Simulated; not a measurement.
# O3AgN, r2SCAN0: a self-consistent calculation at fixed positions

Program: an electronic-structure code (development build), plane waves with its own PAW datasets. The cell is strained, with displaced atoms. It was generated, and needn't be a real material.

## Input

Lengths are in Å, energies in eV and positions fractional. Keys for the starting density, mixing and convergence are left out.

```yaml
crystal:
  lattice:
    - [2.80087, 1.403448, 2.789637]
    - [-2.619894, 1.330855, 2.661973]
    - [0.02762, -2.982712, 2.857472]
  atoms:
    - { symbol: O, position: [0.60218, 0.098421, 0.532016] }
    - { symbol: O, position: [0.528514, 0.58148, 0.167771] }
    - { symbol: O, position: [0.147838, 0.581026, 0.585582] }
    - { symbol: Ag, position: [0.018476, 0.993314, 0.98339] }
    - { symbol: "N", position: [0.418265, 0.397345, 0.433887] }
kpoints:
  mp_grid: { grid: [3, 3, 3], shift: [0, 0, 0] }
magnetization:
  spin_polarized: false
scf:
  occupations: { method: fermi_dirac }
hamiltonian:
  pseudopotentials: { kind: paw }
  xc: r2scan0
basis:
  ecutwfc: 500
```

## Result

The hybrid ran on the mesh above. Its free energy and density were then corrected to a 5×5×5 mesh, by adding the change that an r2SCAN run showed between the two meshes.

- Free energy: -9684.2337 eV per cell, -1936.8467 eV per atom (its zero depends on the PAW datasets)
- Valence electrons: 42
- k-points at the start of the run: 14
- Spin: not polarised

Electrons near each atom are the smooth valence density's integral over a sphere (radii in Å: O 0.95, Ag 1.40, N 1.02). The spheres may overlap, only waves up to 11 Å⁻¹ are summed, and the values aren't ionic charges.

| Atom | Electrons |
|---|---|
| O 1 | 5.74 |
| O 2 | 6.08 |
| O 3 | 5.75 |
| Ag 4 | 17.75 |
| N 5 | 6.17 |

Long-wave Fourier components of the smooth valence density, as its integral over the cell times exp(-iG·r), in electrons:

| h k l | d, Å | Re | Im |
|---|---|---|---|
| 1 0 0 | 4.079 | 5.74 | -3.62 |
| 0 0 1 | 3.947 | 4.73 | -0.62 |
| 0 1 0 | 3.860 | 7.20 | 0.53 |
| 1 0 1 | 3.178 | 16.1 | 7.71 |
| 0 1 1 | 3.081 | 13.4 | 8.29 |
| 1 1 0 | 2.911 | 15.0 | 7.19 |
| 1 1 1 | 2.763 | 10.1 | -14.4 |
| 1 -1 0 | 2.707 | 10.0 | 0.92 |
| 1 0 -1 | 2.586 | 10.8 | -5.39 |
| 0 1 -1 | 2.522 | 10.3 | -0.41 |
| 1 -1 -1 | 2.236 | 15.2 | 2.95 |
| 1 -1 1 | 2.229 | 15.6 | -6.96 |
| 1 1 -1 | 2.070 | 13.8 | -6.80 |
| 2 0 0 | 2.039 | 12.4 | -7.35 |

This state isn't known to be the ground state.
